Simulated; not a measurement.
# Pb2Se2, PBE: a self-consistent calculation at fixed positions

Program: an electronic-structure code (development build), plane waves with its own PAW datasets. The cell is disordered. It was generated, and needn't be a real material.

## Input

Lengths are in Å, energies in eV and positions fractional. Keys for the starting density, mixing and convergence are left out.

```yaml
crystal:
  lattice:
    - [4.971158, 0.042174, 0.535297]
    - [0.309561, 4.700925, 0.703077]
    - [-0.619643, -0.2635, 5.264253]
  atoms:
    - { symbol: Pb, position: [0.250999, 0.219158, 0.10668] }
    - { symbol: Pb, position: [0.710015, 0.68538, 0.963229] }
    - { symbol: Se, position: [0.701913, 0.229738, 0.537157] }
    - { symbol: Se, position: [0.065594, 0.700431, 0.466382] }
kpoints:
  mp_grid: { grid: [4, 4, 4], shift: [0.5, 0.5, 0.5] }
magnetization:
  spin_polarized: false
scf:
  occupations: { method: gaussian, width: 0.0221 }
  lower_state_search: "off"
hamiltonian:
  pseudopotentials: { kind: paw }
  xc: pbe
basis:
  ecutwfc: 420
```

## Result

- Free energy: -34750.7688 eV per cell, -8687.6922 eV per atom (its zero depends on the PAW datasets)
- Energy extrapolated to zero smearing: -34750.7684 eV per cell
- Valence electrons: 60
- k-points at the start of the run: 32
- Spin: not polarised

Electrons near each atom are the smooth valence density's integral over a sphere (radii in Å: Pb 1.40, Se 1.40). The spheres may overlap, only waves up to 11 Å⁻¹ are summed, and the values aren't ionic charges.

| Atom | Electrons |
|---|---|
| Pb 1 | 11.85 |
| Pb 2 | 11.84 |
| Se 3 | 14.73 |
| Se 4 | 14.74 |

Long-wave Fourier components of the smooth valence density, as its integral over the cell times exp(-iG·r), in electrons:

| h k l | d, Å | Re | Im |
|---|---|---|---|
| 0 0 1 | 5.285 | -7.89 | -4.02 |
| 1 0 0 | 4.979 | 5.71 | 7.22 |
| 0 1 0 | 4.725 | -4.53 | -1.20 |
| 0 1 1 | 3.693 | -1.98 | 0.80 |
| 1 0 -1 | 3.658 | 1.64 | -1.43 |
| 1 1 0 | 3.593 | -3.37 | 10.0 |
| 1 0 1 | 3.591 | -20.5 | -8.70 |
| 0 1 -1 | 3.373 | 1.83 | 2.07 |
| 1 -1 0 | 3.283 | -3.00 | -13.5 |
| 1 1 1 | 3.052 | -21.0 | -15.4 |
| 1 1 -1 | 2.897 | -22.8 | -25.0 |
| 1 -1 -1 | 2.888 | 31.1 | 11.0 |
| 1 -1 1 | 2.699 | 25.8 | 3.62 |
| 0 0 2 | 2.642 | 25.1 | -3.81 |

This state isn't known to be the ground state.
